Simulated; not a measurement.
# Ge2Co2Na4O8, PBE: a self-consistent calculation at fixed positions

Program: an electronic-structure code (development build), plane waves with its own PAW datasets. The cell is a known structure type with other elements put in, then strained and with its atoms displaced. It was generated, and needn't be a real material.

## Input

Lengths are in Å, energies in eV and positions fractional. Keys for the starting density, mixing and convergence are left out.

```yaml
crystal:
  lattice:
    - [7.173685, -0.017724, 0.030902]
    - [-0.01383, 5.579614, -0.00971]
    - [0.029173, -0.009283, 5.314818]
  atoms:
    - { symbol: Ge, position: [0.248427, 0.670346, 0.001843] }
    - { symbol: Ge, position: [0.740892, 0.323393, 0.504173] }
    - { symbol: Co, position: [0.00114, 0.164337, 0.981382] }
    - { symbol: Co, position: [0.490147, 0.83368, 0.508818] }
    - { symbol: Na, position: [0.241761, 0.319493, 0.493441] }
    - { symbol: Na, position: [0.753119, 0.68115, 0.987682] }
    - { symbol: Na, position: [0.994427, 0.812318, 0.489404] }
    - { symbol: Na, position: [0.497771, 0.183867, 0.98882] }
    - { symbol: O, position: [0.227116, 0.368626, 0.91446] }
    - { symbol: O, position: [0.722469, 0.619412, 0.420895] }
    - { symbol: O, position: [0.282263, 0.703861, 0.337456] }
    - { symbol: O, position: [0.779678, 0.291017, 0.828317] }
    - { symbol: O, position: [0.045592, 0.844779, 0.946136] }
    - { symbol: O, position: [0.549526, 0.163012, 0.426854] }
    - { symbol: O, position: [0.458633, 0.795973, 0.852836] }
    - { symbol: O, position: [0.94297, 0.206445, 0.368824] }
kpoints:
  mp_grid: { grid: [3, 3, 4], shift: [0.5, 0.5, 0.5] }
magnetization:
  spin_polarized: false
scf:
  occupations: { method: fermi_dirac }
  lower_state_search: "off"
hamiltonian:
  pseudopotentials: { kind: paw }
  xc: pbe
basis:
  ecutwfc: 420
```

## Result

- Free energy: -29327.6348 eV per cell, -1832.9772 eV per atom (its zero depends on the PAW datasets)
- Energy extrapolated to zero smearing: -29327.2753 eV per cell
- Valence electrons: 146
- k-points at the start of the run: 18
- Spin: not polarised

Electrons near each atom are the smooth valence density's integral over a sphere (radii in Å: Ge 1.40, Co 1.39, Na 1.40, O 0.95). The spheres may overlap, only waves up to 11 Å⁻¹ are summed, and the values aren't ionic charges.

| Atom | Electrons |
|---|---|
| Ge 1 | 14.63 |
| Ge 2 | 15.45 |
| Co 3 | 16.96 |
| Co 4 | 17.04 |
| Na 5 | 8.42 |
| Na 6 | 8.40 |
| Na 7 | 8.42 |
| Na 8 | 8.47 |
| O 9 | 5.74 |
| O 10 | 5.75 |
| O 11 | 5.72 |
| O 12 | 5.75 |
| O 13 | 5.76 |
| O 14 | 5.80 |
| O 15 | 5.71 |
| O 16 | 5.73 |

Long-wave Fourier components of the smooth valence density, as its integral over the cell times exp(-iG·r), in electrons:

| h k l | d, Å | Re | Im |
|---|---|---|---|
| 1 0 0 | 7.173 | -0.35 | -0.21 |
| 0 1 0 | 5.580 | 2.08 | -0.62 |
| 0 0 1 | 5.315 | -0.73 | 3.14 |
| 1 -1 0 | 4.415 | -14.6 | 14.9 |
| 1 1 0 | 4.394 | 15.3 | -14.9 |
| 1 0 1 | 4.290 | 18.0 | -17.2 |
| 1 0 -1 | 4.250 | 20.7 | -14.3 |
| 0 1 -1 | 3.855 | -1.87 | -3.12 |
| 0 1 1 | 3.842 | 3.16 | -0.93 |
| 2 0 0 | 3.587 | 3.95 | 1.19 |
| 1 -1 1 | 3.411 | 9.03 | 5.32 |
| 1 1 1 | 3.392 | 11.2 | 5.36 |
| 1 -1 -1 | 3.381 | 13.0 | 6.11 |
| 1 1 -1 | 3.381 | 4.33 | 8.43 |

This state isn't known to be the ground state.
